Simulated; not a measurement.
# Sb2Na2Ti2O, r2SCAN: a self-consistent calculation at fixed positions

Program: an electronic-structure code (development build), plane waves with its own PAW datasets. The cell matches entry 1521710 of the Crystallography Open Database, at 1.027 times its volume per atom.

## Input

Lengths are in Å, energies in eV and positions fractional. Keys for the starting density, mixing and convergence are left out.

```yaml
crystal:
  lattice:
    - [-2.09504225, 2.09504225, 8.35369496]
    - [2.09504225, -2.09504225, 8.35369496]
    - [2.09504225, 2.09504225, -8.35369496]
  atoms:
    - { symbol: Sb, position: [0.12149, 0.12149, 0.0] }
    - { symbol: Sb, position: [0.87851, 0.87851, 0.0] }
    - { symbol: Na, position: [0.3188, 0.3188, 0.0] }
    - { symbol: Na, position: [0.6812, 0.6812, 0.0] }
    - { symbol: Ti, position: [0.5, 0.0, 0.5], spin: 1.0 }
    - { symbol: Ti, position: [0.0, 0.5, 0.5], spin: 1.0 }
    - { symbol: O, position: [0.5, 0.5, 0.0] }
kpoints:
  mp_grid: { grid: [5, 5, 6], shift: [0.5, 0.5, 0.0] }
magnetization:
  spin_polarized: true
scf:
  occupations: { method: cold, width: 0.0648 }
hamiltonian:
  pseudopotentials: { kind: paw }
  xc: r2scan
basis:
  ecutwfc: 500
```

## Result

- Free energy: -21558.9529 eV per cell, -3079.8504 eV per atom (its zero depends on the PAW datasets)
- Energy extrapolated to zero smearing: -21558.9528 eV per cell
- Valence electrons: 78
- k-points at the start of the run: 48
- Spin: collinear
- Total spin moment of the cell: about 1.6 μB

Electrons near each atom are the smooth valence density's integral over a sphere (radii in Å: Sb 1.40, Na 1.40, Ti 1.40, O 0.95). The spheres may overlap, only waves up to 11 Å⁻¹ are summed, and the values aren't ionic charges. The spin moments are the program's own, from other spheres that don't overlap.

| Atom | Electrons | Spin moment, μB |
|---|---|---|
| Sb 1 | 13.29 | -0.04 |
| Sb 2 | 13.29 | -0.04 |
| Na 3 | 8.28 | 0.00 |
| Na 4 | 8.28 | 0.00 |
| Ti 5 | 10.94 | 0.54 |
| Ti 6 | 10.94 | 0.54 |
| O 7 | 5.74 | -0.01 |

Long-wave Fourier components of the smooth valence density, as its integral over the cell times exp(-iG·r), in electrons:

| h k l | d, Å | Re | Im |
|---|---|---|---|
| 1 1 -1 | 8.354 | 18.1 | 0.00 |
| 2 2 -2 | 4.177 | -1.71 | 0.00 |
| 0 1 0 | 4.064 | 4.73 | 0.00 |
| 0 1 -1 | 4.064 | 4.73 | 0.00 |
| 1 0 0 | 4.064 | 4.73 | 0.00 |
| 1 0 -1 | 4.064 | 4.73 | 0.00 |
| 1 2 -2 | 3.348 | -4.19 | 0.00 |
| 1 2 -1 | 3.348 | -4.19 | 0.00 |
| 2 1 -2 | 3.348 | -4.19 | 0.00 |
| 2 1 -1 | 3.348 | -4.19 | 0.00 |
| 0 0 1 | 2.963 | 21.0 | 0.00 |
| 1 -1 0 | 2.963 | 21.0 | 0.00 |
| 0 2 -1 | 2.792 | -17.0 | 0.00 |
| 1 1 0 | 2.792 | -17.0 | 0.00 |

This state isn't known to be the ground state.
